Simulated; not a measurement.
# La2Ni2O6, PBE: a self-consistent calculation at fixed positions

Program: an electronic-structure code (development build), plane waves with its own PAW datasets. The cell matches entry 1000309 of the Crystallography Open Database, at 1.005 times its volume per atom.

## Input

Lengths are in Å, energies in eV and positions fractional. Keys for the starting density, mixing and convergence are left out.

```yaml
crystal:
  lattice:
    - [2.73159545, 1.57708866, 4.376413]
    - [-2.73159545, 1.57708866, 4.376413]
    - [0.0, -3.15417731, 4.376413]
  atoms:
    - { symbol: La, position: [0.25, 0.25, 0.25], spin: 0.6 }
    - { symbol: La, position: [0.75, 0.75, 0.75], spin: 0.6 }
    - { symbol: Ni, position: [0.0, 0.0, 0.0], spin: 4.0 }
    - { symbol: Ni, position: [0.5, 0.5, 0.5], spin: -4.0 }
    - { symbol: O, position: [0.7967, 0.7033, 0.25], spin: 0.6 }
    - { symbol: O, position: [0.25, 0.7967, 0.7033], spin: 0.6 }
    - { symbol: O, position: [0.7033, 0.25, 0.7967], spin: 0.6 }
    - { symbol: O, position: [0.2033, 0.2967, 0.75], spin: 0.6 }
    - { symbol: O, position: [0.75, 0.2033, 0.2967], spin: 0.6 }
    - { symbol: O, position: [0.2967, 0.75, 0.2033], spin: 0.6 }
kpoints:
  mp_grid: { grid: [4, 4, 4], shift: [0.5, 0.5, 0.5] }
magnetization:
  spin_polarized: true
scf:
  occupations: { method: fermi_dirac }
  lower_state_search: "off"
hamiltonian:
  pseudopotentials: { kind: paw }
  xc: pbe
basis:
  ecutwfc: 420
```

## Result

- Free energy: -27590.9147 eV per cell, -2759.0915 eV per atom (its zero depends on the PAW datasets)
- Valence electrons: 94
- Spin: collinear
- Total spin moment of the cell: about -0.3 μB

Electrons near each atom are the smooth valence density's integral over a sphere (radii in Å: La 1.40, Ni 1.38, O 0.95). The spheres may overlap, only waves up to 11 Å⁻¹ are summed, and the values aren't ionic charges. The spin moments are the program's own, from other spheres that don't overlap.

| Atom | Electrons | Spin moment, μB |
|---|---|---|
| La 1 | 8.15 | 0.00 |
| La 2 | 8.15 | 0.00 |
| Ni 3 | 18.59 | -0.14 |
| Ni 4 | 18.59 | -0.14 |
| O 5 | 5.67 | -0.01 |
| O 6 | 5.67 | -0.01 |
| O 7 | 5.67 | -0.01 |
| O 8 | 5.67 | -0.01 |
| O 9 | 5.67 | -0.01 |
| O 10 | 5.67 | -0.01 |

Long-wave Fourier components of the smooth valence density, as its integral over the cell times exp(-iG·r), in electrons:

| h k l | d, Å | Re | Im |
|---|---|---|---|
| 1 0 1 | 3.838 | 27.5 | 0.00 |
| 0 1 1 | 3.838 | 27.5 | 0.00 |
| 1 1 0 | 3.838 | 27.5 | 0.00 |
| 0 1 -1 | 2.732 | 23.3 | 0.00 |
| 1 0 -1 | 2.732 | 23.3 | 0.00 |
| 1 -1 0 | 2.732 | 23.3 | 0.00 |
| 1 1 2 | 2.697 | 24.4 | 0.00 |
| 1 2 1 | 2.697 | 24.4 | 0.00 |
| 2 1 1 | 2.697 | 24.4 | 0.00 |
| 0 1 2 | 2.317 | 8.24 | 0.00 |
| 1 0 2 | 2.317 | -8.24 | 0.00 |
| 2 0 1 | 2.317 | 8.24 | 0.00 |
| 0 2 1 | 2.317 | -8.24 | 0.00 |
| 1 2 0 | 2.317 | 8.24 | 0.00 |

This state isn't known to be the ground state.
